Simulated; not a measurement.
# S6Se2Ag2, PBEsol with spin-orbit coupling: a self-consistent calculation at fixed positions

Program: an electronic-structure code (development build), plane waves with its own PAW datasets. The cell is a known structure type with other elements put in, at an estimated volume. It was generated, and needn't be a real material.

## Input

Lengths are in Å, energies in eV and positions fractional. Keys for the starting density, mixing and convergence are left out.

```yaml
crystal:
  lattice:
    - [5.764551, 3.598602, 0.0]
    - [5.764551, -3.598602, 0.0]
    - [1.614455, -3.598602, -5.540315]
  atoms:
    - { symbol: S, position: [0.1818, 0.1349, 0.0469] }
    - { symbol: S, position: [0.8182, 0.8651, 0.9531] }
    - { symbol: Se, position: [0.3455, 0.937, 0.4085] }
    - { symbol: Se, position: [0.6545, 0.063, 0.5915] }
    - { symbol: S, position: [0.279, 0.221, 0.5] }
    - { symbol: S, position: [0.721, 0.779, 0.5] }
    - { symbol: S, position: [0.2905, 0.6485, 0.642] }
    - { symbol: S, position: [0.7095, 0.3515, 0.358] }
    - { symbol: Ag, position: [0.2715, 0.7285, 0.0] }
    - { symbol: Ag, position: [0.7285, 0.2715, 0.0] }
kpoints:
  mp_grid: { grid: [3, 4, 3], shift: [0.5, 0.5, 0.5] }
magnetization:
  noncollinear: true
  spin_orbit: true
scf:
  occupations: { method: fermi_dirac }
hamiltonian:
  pseudopotentials: { kind: paw_fr }
  xc: pbesol
basis:
  ecutwfc: 420
```

## Result

- Free energy: -31201.3463 eV per cell, -3120.1346 eV per atom (its zero depends on the PAW datasets)
- Energy extrapolated to zero smearing: -31201.2742 eV per cell
- Valence electrons: 106
- k-points at the start of the run: 18
- Spin: spinor wavefunctions, with every site's spin moment under 0.01 μB

Electrons near each atom are the smooth valence density's integral over a sphere (radii in Å: S 1.32, Se 1.40, Ag 1.40). The spheres may overlap, only waves up to 11 Å⁻¹ are summed, and the values aren't ionic charges.

| Atom | Electrons |
|---|---|
| S 1 | 5.41 |
| S 2 | 5.41 |
| Se 3 | 15.90 |
| Se 4 | 15.90 |
| S 5 | 5.47 |
| S 6 | 5.47 |
| S 7 | 5.38 |
| S 8 | 5.38 |
| Ag 9 | 17.87 |
| Ag 10 | 17.87 |

Long-wave Fourier components of the smooth valence density, as its integral over the cell times exp(-iG·r), in electrons:

| h k l | d, Å | Re | Im |
|---|---|---|---|
| 0 1 1 | 5.675 | -20.4 | 0.00 |
| 1 0 0 | 5.675 | -20.4 | 0.00 |
| 0 0 1 | 5.540 | 3.72 | 0.00 |
| 1 1 0 | 5.534 | 23.1 | 0.00 |
| 0 1 0 | 4.989 | 22.7 | 0.00 |
| 1 0 -1 | 4.989 | 22.7 | 0.00 |
| 1 1 1 | 4.614 | 17.5 | 0.00 |
| 1 -1 -1 | 3.599 | 3.34 | 0.00 |
| 1 1 -1 | 3.461 | 47.5 | 0.00 |
| 0 1 2 | 3.389 | 4.44 | 0.00 |
| 1 0 1 | 3.389 | 4.43 | 0.00 |
| 1 2 1 | 3.386 | -23.8 | 0.00 |
| 2 1 0 | 3.386 | -23.8 | 0.00 |
| 1 -1 0 | 3.018 | -36.0 | 0.00 |

This state isn't known to be the ground state.
